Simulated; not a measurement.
# PtF6Co, a composed functional: a self-consistent calculation at fixed positions

Program: an electronic-structure code (development build), plane waves with its own PAW datasets. The cell is a known structure type with other elements put in, at an estimated volume. It was generated, and needn't be a real material.

## Input

Lengths are in Å, energies in eV and positions fractional. Keys for the starting density, mixing and convergence are left out.

```yaml
crystal:
  lattice:
    - [2.480984, 4.297185, 0.0]
    - [-2.480984, 4.297185, 0.0]
    - [0.0, -2.86479, 4.589991]
  atoms:
    - { symbol: Pt, position: [0.0, 0.0, 0.0] }
    - { symbol: F, position: [0.234, 0.644, 0.745] }
    - { symbol: F, position: [0.867, 0.234, 0.745] }
    - { symbol: F, position: [0.644, 0.867, 0.745] }
    - { symbol: F, position: [0.766, 0.356, 0.255] }
    - { symbol: F, position: [0.133, 0.766, 0.255] }
    - { symbol: F, position: [0.356, 0.133, 0.255] }
    - { symbol: Co, position: [0.5, 0.5, 0.5] }
kpoints:
  mp_grid: { grid: [5, 5, 4], shift: [0.5, 0.5, 0.0] }
magnetization:
  spin_polarized: false
scf:
  occupations: { method: fermi_dirac }
  lower_state_search: "off"
hamiltonian:
  pseudopotentials: { kind: paw }
  xc: { exchange: { pbe: 0.25, slater: 0.75 }, correlation: pbe }
basis:
  ecutwfc: 420
```

## Result

- Free energy: -22039.0339 eV per cell, -2754.8792 eV per atom (its zero depends on the PAW datasets)
- Energy extrapolated to zero smearing: -22038.9229 eV per cell
- Valence electrons: 77
- k-points at the start of the run: 51
- Spin: not polarised

Electrons near each atom are the smooth valence density's integral over a sphere (radii in Å: Pt 1.40, F 0.96, Co 1.39). The spheres may overlap, only waves up to 11 Å⁻¹ are summed, and the values aren't ionic charges.

| Atom | Electrons |
|---|---|
| Pt 1 | 18.16 |
| F 2 | 6.74 |
| F 3 | 6.74 |
| F 4 | 6.73 |
| F 5 | 6.74 |
| F 6 | 6.74 |
| F 7 | 6.73 |
| Co 8 | 17.09 |

Long-wave Fourier components of the smooth valence density, as its integral over the cell times exp(-iG·r), in electrons:

| h k l | d, Å | Re | Im |
|---|---|---|---|
| 0 0 1 | 4.590 | -1.78 | 0.00 |
| 0 1 0 | 4.102 | 1.00 | 0.00 |
| 1 0 0 | 4.102 | 1.00 | 0.00 |
| 1 1 -1 | 4.102 | 1.00 | 0.00 |
| 0 1 -1 | 3.645 | 31.9 | 0.00 |
| 1 0 -1 | 3.645 | 31.9 | 0.00 |
| 1 1 0 | 3.645 | 31.9 | 0.00 |
| 0 1 1 | 2.687 | 15.8 | 0.00 |
| 1 0 1 | 2.687 | 15.8 | 0.00 |
| 1 1 -2 | 2.687 | 15.8 | 0.00 |
| 1 -1 0 | 2.481 | 7.04 | 0.00 |
| 1 2 -1 | 2.481 | 7.05 | 0.00 |
| 2 1 -1 | 2.481 | 7.05 | 0.00 |
| 0 1 -2 | 2.319 | -4.35 | 0.00 |

This state isn't known to be the ground state.
